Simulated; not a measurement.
# CoO, LDA: a self-consistent calculation at fixed positions

Program: an electronic-structure code (development build), plane waves with its own PAW datasets. The cell is a known structure type with other elements put in, at an estimated volume. It was generated, and needn't be a real material.

## Input

Lengths are in Å, energies in eV and positions fractional. Keys for the starting density, mixing and convergence are left out.

```yaml
crystal:
  lattice:
    - [0.0, 2.20234779, 2.20234779]
    - [2.20234779, 0.0, 2.20234779]
    - [2.20234779, 2.20234779, 0.0]
  atoms:
    - { symbol: Co, position: [0.0, 0.0, 0.0], spin: 3.0 }
    - { symbol: O, position: [0.5, 0.5, 0.5] }
kpoints:
  mp_grid: { grid: [7, 7, 7], shift: [0.0, 0.0, 0.0] }
magnetization:
  spin_polarized: true
scf:
  occupations: { method: fermi_dirac }
hamiltonian:
  pseudopotentials: { kind: paw }
  xc: lda
basis:
  ecutwfc: 420
```

## Result

- Free energy: -5616.0280 eV per cell, -2808.0140 eV per atom (its zero depends on the PAW datasets)
- Energy extrapolated to zero smearing: -5615.9669 eV per cell
- Valence electrons: 23
- k-points at the start of the run: 20
- Spin: collinear
- Total spin moment of the cell: about 3.0 μB

Electrons near each atom are the smooth valence density's integral over a sphere (radii in Å: Co 1.39, O 0.95). The spheres may overlap, only waves up to 11 Å⁻¹ are summed, and the values aren't ionic charges. The spin moments are the program's own, from other spheres that don't overlap.

| Atom | Electrons | Spin moment, μB |
|---|---|---|
| Co 1 | 16.39 | 2.50 |
| O 2 | 5.56 | 0.35 |

Long-wave Fourier components of the smooth valence density, as its integral over the cell times exp(-iG·r), in electrons:

| h k l | d, Å | Re | Im |
|---|---|---|---|
| 0 0 1 | 2.543 | 7.48 | 0.00 |
| 0 1 0 | 2.543 | 7.48 | 0.00 |
| 1 0 0 | 2.543 | 7.48 | 0.00 |
| 1 1 1 | 2.543 | 7.48 | 0.00 |
| 0 1 1 | 2.202 | 13.7 | 0.00 |
| 1 0 1 | 2.202 | 13.7 | 0.00 |
| 1 1 0 | 2.202 | 13.7 | 0.00 |
| 0 1 -1 | 1.557 | 9.38 | 0.00 |
| 1 0 -1 | 1.557 | 9.38 | 0.00 |
| 1 1 2 | 1.557 | 9.38 | 0.00 |
| 1 2 1 | 1.557 | 9.38 | 0.00 |
| 1 -1 0 | 1.557 | 9.38 | 0.00 |
| 2 1 1 | 1.557 | 9.38 | 0.00 |
| 0 1 2 | 1.328 | 4.74 | 0.00 |

This state isn't known to be the ground state.
